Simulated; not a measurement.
# Ti2O4, PBE +U with spin-orbit coupling: a self-consistent calculation at fixed positions

Program: an electronic-structure code (development build), plane waves with its own PAW datasets. The cell is strained, with displaced atoms. It was generated, and needn't be a real material.

## Input

Lengths are in Å, energies in eV and positions fractional. Keys for the starting density, mixing and convergence are left out.

```yaml
crystal:
  lattice:
    - [-1.93543871, 1.93774345, 4.96573868]
    - [1.88529818, -1.97360411, 4.96006277]
    - [1.94304353, 1.98120893, -4.97999244]
  atoms:
    - { symbol: Ti, position: [0.00396902, 0.00219693, 0.99813483], spin: 1, spin_axis: [0.34083, 0.34752, -0.87354] }
    - { symbol: Ti, position: [0.73345543, 0.27004046, 0.50433846], spin: 1, spin_axis: [0.34083, 0.34752, -0.87354] }
    - { symbol: O, position: [0.18841399, 0.16363798, 0.99251459] }
    - { symbol: O, position: [0.92547687, 0.44451382, 0.51784752] }
    - { symbol: O, position: [0.57964894, 0.06949289, 0.49961652] }
    - { symbol: O, position: [0.83428473, 0.81821922, 0.99879048] }
kpoints:
  mp_grid: { grid: [5, 5, 7], shift: [0.0, 0.5, 0.0] }
magnetization:
  noncollinear: true
  spin_orbit: true
scf:
  occupations: { method: fermi_dirac }
hamiltonian:
  pseudopotentials: { kind: paw_fr }
  xc: pbe
  hubbard:
    projectors: all-electron-ortho-atomic
    sites: [{ species: Ti, l: d, u: 5.0, j: 0.53 }]
basis:
  ecutwfc: 420
```

## Result

- Free energy: -7266.7403 eV per cell, -1211.1234 eV per atom (its zero depends on the PAW datasets)
- Energy extrapolated to zero smearing: -7266.7403 eV per cell
- Valence electrons: 48
- k-points at the start of the run: 175
- Spin: spinor wavefunctions, with every site's spin moment under 0.01 μB

Electrons near each atom are the smooth valence density's integral over a sphere (radii in Å: Ti 1.40, O 0.95). The spheres may overlap, only waves up to 11 Å⁻¹ are summed, and the values aren't ionic charges.

| Atom | Electrons |
|---|---|
| Ti 1 | 12.26 |
| Ti 2 | 12.36 |
| O 3 | 5.86 |
| O 4 | 5.86 |
| O 5 | 5.85 |
| O 6 | 5.86 |

Eigenvalues of the Hubbard occupation matrices (spin and orbital together):

- Ti 1 3d: 0.10 0.10 0.18 0.18 0.19 0.19 0.25 0.25 0.34 0.34
- Ti 2 3d: 0.11 0.11 0.18 0.18 0.19 0.19 0.25 0.25 0.33 0.34

Long-wave Fourier components of the smooth valence density, as its integral over the cell times exp(-iG·r), in electrons:

| h k l | d, Å | Re | Im |
|---|---|---|---|
| 1 1 -1 | 4.963 | -0.10 | -0.27 |
| 0 1 -1 | 3.654 | 13.3 | 12.4 |
| 1 0 0 | 3.636 | 11.7 | 12.2 |
| 1 0 -1 | 3.584 | 13.4 | -13.8 |
| 0 1 0 | 3.559 | 11.4 | -11.5 |
| 0 0 1 | 2.744 | 0.02 | 0.96 |
| 1 -1 0 | 2.733 | 0.14 | -2.94 |
| 1 2 -2 | 2.537 | -2.41 | 1.41 |
| 2 1 -1 | 2.519 | -0.88 | 2.27 |
| 2 1 -2 | 2.516 | -2.26 | -1.37 |
| 1 2 -1 | 2.491 | -1.47 | -2.21 |
| 2 2 -2 | 2.481 | 7.46 | -0.34 |
| 1 1 -2 | 2.414 | 2.94 | -0.07 |
| 2 0 -1 | 2.396 | 2.98 | 1.73 |

This state isn't known to be the ground state.
